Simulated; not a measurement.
# Ce2FeGeS4, r2SCAN: a self-consistent calculation at fixed positions

Program: an electronic-structure code (development build), plane waves with its own PAW datasets. The cell is a known structure type with other elements put in, at an estimated volume. It was generated, and needn't be a real material.

## Input

Lengths are in Å, energies in eV and positions fractional. Keys for the starting density, mixing and convergence are left out.

```yaml
crystal:
  lattice:
    - [0.0, 5.83301, 0.0]
    - [5.83301, 0.0, 0.0]
    - [2.916505, 2.916505, -5.756332]
  atoms:
    - { symbol: Ce, position: [0.75, 0.25, 0.5] }
    - { symbol: Ce, position: [0.25, 0.75, 0.5] }
    - { symbol: Fe, position: [0.0, 0.0, 0.0] }
    - { symbol: Ge, position: [0.5, 0.5, 0.0] }
    - { symbol: S, position: [0.1345, 0.1345, 0.249] }
    - { symbol: S, position: [0.8655, 0.3835, 0.751] }
    - { symbol: S, position: [0.6165, 0.6165, 0.249] }
    - { symbol: S, position: [0.3835, 0.8655, 0.751] }
kpoints:
  mp_grid: { grid: [4, 4, 3], shift: [0.5, 0.5, 0.0] }
magnetization:
  spin_polarized: false
scf:
  occupations: { method: fermi_dirac, width: 0.0944 }
  lower_state_search: standard
hamiltonian:
  pseudopotentials: { kind: paw }
  xc: r2scan
basis:
  ecutwfc: 500
```

## Result

- Free energy: -25594.9607 eV per cell, -3199.3701 eV per atom (its zero depends on the PAW datasets)
- Energy extrapolated to zero smearing: -25594.7593 eV per cell
- Valence electrons: 78
- k-points at the start of the run: 16
- Spin: not polarised

Electrons near each atom are the smooth valence density's integral over a sphere (radii in Å: Ce 1.40, Fe 1.40, Ge 1.40, S 1.32). The spheres may overlap, only waves up to 11 Å⁻¹ are summed, and the values aren't ionic charges.

| Atom | Electrons |
|---|---|
| Ce 1 | 9.58 |
| Ce 2 | 9.58 |
| Fe 3 | 15.13 |
| Ge 4 | 12.81 |
| S 5 | 5.57 |
| S 6 | 5.57 |
| S 7 | 5.57 |
| S 8 | 5.57 |

Long-wave Fourier components of the smooth valence density, as its integral over the cell times exp(-iG·r), in electrons:

| h k l | d, Å | Re | Im |
|---|---|---|---|
| 0 0 1 | 5.756 | 9.04 | 0.00 |
| 0 1 0 | 5.203 | 1.43 | 0.00 |
| 0 1 1 | 5.203 | 1.43 | 0.00 |
| 1 0 0 | 5.203 | 1.43 | 0.00 |
| 1 0 1 | 5.203 | 1.43 | 0.00 |
| 1 1 1 | 4.125 | 10.5 | 0.00 |
| 1 -1 0 | 4.125 | 10.5 | 0.00 |
| 1 1 0 | 3.353 | 33.1 | -12.7 |
| 1 1 2 | 3.353 | 33.1 | 12.7 |
| 1 -1 1 | 3.353 | 33.1 | -12.7 |
| 1 -1 -1 | 3.353 | 33.1 | 12.7 |
| 0 1 2 | 3.206 | 2.36 | 0.00 |
| 0 1 -1 | 3.206 | 2.36 | 0.00 |
| 1 0 2 | 3.206 | 2.36 | 0.00 |

This state isn't known to be the ground state.
